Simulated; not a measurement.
# Al6Ni4La2, a composed functional: a self-consistent calculation at fixed positions

Program: an electronic-structure code (development build), plane waves with its own PAW datasets. The cell is strained, with displaced atoms. It was generated, and needn't be a real material.

## Input

Lengths are in Å, energies in eV and positions fractional. Keys for the starting density, mixing and convergence are left out.

```yaml
crystal:
  lattice:
    - [5.122717, 3.94818, 0.010676]
    - [5.129466, -3.956944, 0.005284]
    - [-0.00806, -0.003536, -5.172317]
  atoms:
    - { symbol: Al, position: [0.472614, 0.88743, 0.757915] }
    - { symbol: Al, position: [0.516617, 0.08369, 0.241093] }
    - { symbol: Al, position: [0.893128, 0.414297, 0.337347] }
    - { symbol: Al, position: [0.089947, 0.521789, 0.760747] }
    - { symbol: Ni, position: [0.196835, 0.198776, 0.9763] }
    - { symbol: Ni, position: [0.823176, 0.794976, 0.45991] }
    - { symbol: Ni, position: [0.7871, 0.805083, 0.005075] }
    - { symbol: Ni, position: [0.189504, 0.24607, 0.471936] }
    - { symbol: Al, position: [0.987833, 0.962807, 0.746616] }
    - { symbol: Al, position: [0.940751, 0.047333, 0.26998] }
    - { symbol: La, position: [0.703391, 0.351304, 0.751384] }
    - { symbol: La, position: [0.377788, 0.641702, 0.268144] }
kpoints:
  mp_grid: { grid: [3, 3, 4], shift: [0.5, 0.5, 0.0] }
magnetization:
  spin_polarized: false
scf:
  occupations: { method: fermi_dirac, width: 0.1452 }
  lower_state_search: "off"
hamiltonian:
  pseudopotentials: { kind: paw }
  xc: { exchange: r2scan, correlation: pbe }
basis:
  ecutwfc: 500
```

## Result

- Free energy: -39152.0415 eV per cell, -3262.6701 eV per atom (its zero depends on the PAW datasets)
- Energy extrapolated to zero smearing: -39151.8545 eV per cell
- Valence electrons: 112
- k-points at the start of the run: 19
- Spin: not polarised

Electrons near each atom are the smooth valence density's integral over a sphere (radii in Å: Al 1.40, Ni 1.38, La 1.40). The spheres may overlap, only waves up to 11 Å⁻¹ are summed, and the values aren't ionic charges.

| Atom | Electrons |
|---|---|
| Al 1 | 2.12 |
| Al 2 | 2.25 |
| Al 3 | 2.77 |
| Al 4 | 2.33 |
| Ni 5 | 17.79 |
| Ni 6 | 18.00 |
| Ni 7 | 17.90 |
| Ni 8 | 18.01 |
| Al 9 | 2.48 |
| Al 10 | 2.64 |
| La 11 | 8.40 |
| La 12 | 8.19 |

Long-wave Fourier components of the smooth valence density, as its integral over the cell times exp(-iG·r), in electrons:

| h k l | d, Å | Re | Im |
|---|---|---|---|
| 0 1 0 | 6.265 | 9.40 | -1.69 |
| 1 0 0 | 6.255 | 18.0 | 3.17 |
| 0 0 1 | 5.172 | -1.15 | -4.67 |
| 1 1 0 | 5.126 | -40.2 | -0.06 |
| 1 0 -1 | 3.992 | 0.25 | 0.51 |
| 0 1 -1 | 3.990 | -3.84 | 1.55 |
| 0 1 1 | 3.987 | 16.5 | -0.13 |
| 1 0 1 | 3.980 | -8.20 | 2.02 |
| 1 -1 0 | 3.953 | 53.4 | 6.79 |
| 1 1 -1 | 3.647 | -4.63 | -7.45 |
| 1 1 1 | 3.635 | 3.21 | -0.95 |
| 1 -1 -1 | 3.143 | -5.74 | 5.00 |
| 1 2 0 | 3.139 | -45.0 | 6.48 |
| 1 -1 1 | 3.139 | 9.08 | -7.29 |

This state isn't known to be the ground state.
